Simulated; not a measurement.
# EuO, PBE: a self-consistent calculation at fixed positions

Program: an electronic-structure code (development build), plane waves with its own PAW datasets. The cell is a known structure type with other elements put in, then strained and with its atoms displaced. It was generated, and needn't be a real material.

## Input

Lengths are in Å, energies in eV and positions fractional. Keys for the starting density, mixing and convergence are left out.

```yaml
crystal:
  lattice:
    - [0.002537, 2.541042, 2.49541]
    - [2.516589, -0.000843, 2.498789]
    - [2.495566, 2.523398, 0.020181]
  atoms:
    - { symbol: Eu, position: [0.973901, 0.023968, 0.996136] }
    - { symbol: O, position: [0.522865, 0.521064, 0.477048] }
kpoints:
  mp_grid: { grid: [6, 6, 6], shift: [0.5, 0.0, 0.5] }
magnetization:
  spin_polarized: true
scf:
  occupations: { method: fermi_dirac }
hamiltonian:
  pseudopotentials: { kind: paw }
  xc: pbe
basis:
  ecutwfc: 420
```

## Result

- Free energy: -9337.0036 eV per cell, -4668.5018 eV per atom (its zero depends on the PAW datasets)
- Energy extrapolated to zero smearing: -9336.9775 eV per cell
- Valence electrons: 23
- k-points at the start of the run: 108
- Spin: collinear
- Total spin moment of the cell: about 6.9 μB

Electrons near each atom are the smooth valence density's integral over a sphere (radii in Å: Eu 1.40, O 0.95). The spheres may overlap, only waves up to 11 Å⁻¹ are summed, and the values aren't ionic charges. The spin moments are the program's own, from other spheres that don't overlap.

| Atom | Electrons | Spin moment, μB |
|---|---|---|
| Eu 1 | 14.96 | 6.48 |
| O 2 | 5.65 | -0.08 |

Long-wave Fourier components of the smooth valence density, as its integral over the cell times exp(-iG·r), in electrons:

| h k l | d, Å | Re | Im |
|---|---|---|---|
| 0 1 0 | 2.906 | 4.97 | -0.84 |
| 1 1 1 | 2.905 | 5.07 | 0.94 |
| 1 0 0 | 2.900 | 4.96 | 2.18 |
| 0 0 1 | 2.873 | 5.02 | -0.40 |
| 1 0 1 | 2.533 | 12.1 | 1.54 |
| 0 1 1 | 2.505 | 12.0 | -0.98 |
| 1 1 0 | 2.487 | 11.9 | -0.97 |
| 1 -1 0 | 1.788 | 7.14 | 1.47 |
| 2 1 1 | 1.780 | 7.13 | 0.28 |
| 1 1 2 | 1.774 | 7.26 | 0.33 |
| 1 2 1 | 1.773 | 7.14 | -1.19 |
| 0 1 -1 | 1.768 | 7.05 | -1.50 |
| 1 0 -1 | 1.756 | 6.97 | -0.05 |
| 2 0 1 | 1.528 | 1.41 | 1.44 |

This state isn't known to be the ground state.
